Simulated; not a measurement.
# Ni2MnSn, PBE0: a self-consistent calculation at fixed positions

Program: an electronic-structure code (development build), plane waves with its own PAW datasets. The cell matches entry 1537755 of the Crystallography Open Database, at 0.984 times its volume per atom.

## Input

Lengths are in Å, energies in eV and positions fractional. Keys for the starting density, mixing and convergence are left out.

```yaml
crystal:
  lattice:
    - [0.0, 3.01322122, 3.01322122]
    - [3.01322122, 0.0, 3.01322122]
    - [3.01322122, 3.01322122, 0.0]
  atoms:
    - { symbol: Ni, position: [0.25, 0.25, 0.25], spin: 2.0 }
    - { symbol: Ni, position: [0.75, 0.75, 0.75], spin: 2.0 }
    - { symbol: Mn, position: [0.0, 0.0, 0.0], spin: 4.5 }
    - { symbol: Sn, position: [0.5, 0.5, 0.5] }
kpoints:
  mp_grid: { grid: [5, 5, 5], shift: [0, 0, 0] }
magnetization:
  spin_polarized: true
scf:
  occupations: { method: fermi_dirac, width: 0.0133 }
hamiltonian:
  pseudopotentials: { kind: paw }
  xc: pbe0
basis:
  ecutwfc: 420
```

## Result

- Free energy: -21602.7587 eV per cell, -5400.6897 eV per atom (its zero depends on the PAW datasets)
- Energy extrapolated to zero smearing: -21602.7585 eV per cell
- Valence electrons: 65
- k-points at the start of the run: 10
- Spin: collinear
- Total spin moment of the cell: about 5.6 μB

Electrons near each atom are the smooth valence density's integral over a sphere (radii in Å: Ni 1.38, Mn 1.40, Sn 1.40). The spheres may overlap, only waves up to 11 Å⁻¹ are summed, and the values aren't ionic charges. The spin moments are the program's own, from other spheres that don't overlap.

| Atom | Electrons | Spin moment, μB |
|---|---|---|
| Ni 1 | 17.85 | 0.74 |
| Ni 2 | 17.85 | 0.74 |
| Mn 3 | 14.39 | 4.12 |
| Sn 4 | 12.64 | -0.01 |

Long-wave Fourier components of the smooth valence density, as its integral over the cell times exp(-iG·r), in electrons:

| h k l | d, Å | Re | Im |
|---|---|---|---|
| 0 0 1 | 3.479 | 2.06 | 0.00 |
| 0 1 0 | 3.479 | 2.06 | 0.00 |
| 1 0 0 | 3.479 | 2.06 | 0.00 |
| 1 1 1 | 3.479 | 2.06 | 0.00 |
| 0 1 1 | 3.013 | -8.84 | 0.00 |
| 1 0 1 | 3.013 | -8.79 | 0.00 |
| 1 1 0 | 3.013 | -8.84 | 0.00 |
| 0 1 -1 | 2.131 | 35.7 | 0.00 |
| 1 0 -1 | 2.131 | 35.8 | 0.00 |
| 1 1 2 | 2.131 | 35.7 | 0.00 |
| 1 2 1 | 2.131 | 35.8 | 0.00 |
| 1 -1 0 | 2.131 | 35.7 | 0.00 |
| 2 1 1 | 2.131 | 35.7 | 0.00 |
| 0 1 2 | 1.817 | 2.25 | 0.00 |

This state isn't known to be the ground state.
